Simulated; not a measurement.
# Ru4Sb4, r2SCAN: a self-consistent calculation at fixed positions

Program: an electronic-structure code (development build), plane waves with its own PAW datasets. The cell is strained, with displaced atoms. It was generated, and needn't be a real material.

## Input

Lengths are in Å, energies in eV and positions fractional. Keys for the starting density, mixing and convergence are left out.

```yaml
crystal:
  lattice:
    - [5.916945, -0.060505, -0.080584]
    - [-0.03758, 3.6938, 0.083237]
    - [-0.088951, 0.147929, 6.42985]
  atoms:
    - { symbol: Ru, position: [0.014171, 0.245262, 0.200661] }
    - { symbol: Ru, position: [0.502472, 0.762908, 0.700689] }
    - { symbol: Ru, position: [0.503946, 0.241482, 0.304911] }
    - { symbol: Ru, position: [0.005607, 0.738931, 0.79914] }
    - { symbol: Sb, position: [0.202419, 0.266003, 0.576801] }
    - { symbol: Sb, position: [0.30422, 0.73068, 0.077926] }
    - { symbol: Sb, position: [0.681149, 0.225595, 0.91771] }
    - { symbol: Sb, position: [0.792649, 0.742855, 0.429378] }
kpoints:
  mp_grid: { grid: [3, 5, 3], shift: [0.5, 0.5, 0.5] }
magnetization:
  spin_polarized: false
scf:
  occupations: { method: fermi_dirac, width: 0.0119 }
  lower_state_search: "off"
hamiltonian:
  pseudopotentials: { kind: paw }
  xc: r2scan
basis:
  ecutwfc: 500
```

## Result

- Free energy: -49559.8091 eV per cell, -6194.9761 eV per atom (its zero depends on the PAW datasets)
- Energy extrapolated to zero smearing: -49559.8085 eV per cell
- Valence electrons: 124
- k-points at the start of the run: 23
- Spin: not polarised

Electrons near each atom are the smooth valence density's integral over a sphere (radii in Å: Ru 1.40, Sb 1.40). The spheres may overlap, only waves up to 11 Å⁻¹ are summed, and the values aren't ionic charges.

| Atom | Electrons |
|---|---|
| Ru 1 | 15.35 |
| Ru 2 | 15.58 |
| Ru 3 | 15.48 |
| Ru 4 | 15.41 |
| Sb 5 | 13.45 |
| Sb 6 | 13.49 |
| Sb 7 | 13.43 |
| Sb 8 | 13.44 |

Long-wave Fourier components of the smooth valence density, as its integral over the cell times exp(-iG·r), in electrons:

| h k l | d, Å | Re | Im |
|---|---|---|---|
| 0 0 1 | 6.423 | -0.97 | 0.94 |
| 1 0 0 | 5.914 | -2.53 | -1.51 |
| 1 0 -1 | 4.410 | 3.45 | -1.00 |
| 1 0 1 | 4.294 | 1.57 | -1.79 |
| 0 1 0 | 3.690 | -0.09 | 0.06 |
| 0 1 1 | 3.264 | -21.2 | 0.61 |
| 0 0 2 | 3.212 | -12.0 | 0.39 |
| 1 -1 0 | 3.159 | -1.17 | 2.32 |
| 0 1 -1 | 3.139 | 22.2 | 0.00 |
| 1 1 0 | 3.104 | -3.54 | 3.32 |
| 2 0 0 | 2.957 | 11.0 | -4.85 |
| 1 -1 -1 | 2.896 | -28.2 | 3.29 |
| 1 0 -2 | 2.854 | 25.6 | 2.23 |
| 1 1 1 | 2.821 | 26.4 | 0.80 |

This state isn't known to be the ground state.
